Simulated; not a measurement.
# CH4, a composed functional: a self-consistent calculation at fixed positions

Program: an electronic-structure code (development build), plane waves with its own PAW datasets. The system is an isolated atom, molecule or cluster in a periodic box.

## Input

Lengths are in Å, energies in eV and positions fractional. Keys for the starting density, mixing and convergence are left out.

```yaml
crystal:
  lattice:
    - [8.522622, 0.0, 0.0]
    - [0.0, 8.682651, 0.0]
    - [0.0, 0.0, 8.710778]
  atoms:
    - { symbol: C, position: [0.490869589, 0.503244392, 0.494681576] }
    - { symbol: H, position: [0.540675337, 0.408962657, 0.442473611] }
    - { symbol: H, position: [0.434280395, 0.46981292, 0.592357858] }
    - { symbol: H, position: [0.416641728, 0.562031508, 0.407642142] }
    - { symbol: H, position: [0.583358272, 0.591037343, 0.523372812] }
kpoints:
  mp_grid: { grid: [1, 1, 1], shift: [0.0, 0.0, 0.0] }
magnetization:
  spin_polarized: false
scf:
  occupations: { method: gaussian, width: 0.1925 }
  lower_state_search: "off"
hamiltonian:
  pseudopotentials: { kind: paw }
  xc: { exchange: r2scan, correlation: pbesol }
basis:
  ecutwfc: 500
```

## Result

- Free energy: -318.3075 eV per cell, -63.6615 eV per atom (its zero depends on the PAW datasets)
- Energy extrapolated to zero smearing: -318.3075 eV per cell
- Valence electrons: 8
- k-points at the start of the run: 1
- Spin: not polarised

Electrons near each atom are the smooth valence density's integral over a sphere (radii in Å: C 1.06, H 0.66). The spheres may overlap, only waves up to 11 Å⁻¹ are summed, and the values aren't ionic charges.

| Atom | Electrons |
|---|---|
| C 1 | 4.71 |
| H 2 | 0.96 |
| H 3 | 0.97 |
| H 4 | 0.85 |
| H 5 | 0.84 |

Long-wave Fourier components of the smooth valence density, as its integral over the cell times exp(-iG·r), in electrons:

| h k l | d, Å | Re | Im |
|---|---|---|---|
| 0 0 1 | 8.711 | -7.19 | -0.32 |
| 0 1 0 | 8.683 | -7.19 | 0.26 |
| 1 0 0 | 8.523 | -7.18 | -0.36 |
| 0 1 1 | 6.149 | 6.50 | 0.01 |
| 0 1 -1 | 6.149 | 6.44 | -0.49 |
| 1 0 1 | 6.092 | 6.43 | 0.52 |
| 1 0 -1 | 6.092 | 6.52 | -0.05 |
| 1 1 0 | 6.082 | 6.45 | 0.22 |
| 1 -1 0 | 6.082 | 6.47 | 0.57 |
| 1 1 1 | 4.987 | -5.79 | -0.52 |
| 1 1 -1 | 4.987 | -5.82 | 0.28 |
| 1 -1 1 | 4.987 | -5.81 | -0.49 |
| 1 -1 -1 | 4.987 | -5.90 | -0.39 |
| 0 0 2 | 4.355 | 5.24 | 0.51 |

This state isn't known to be the ground state.
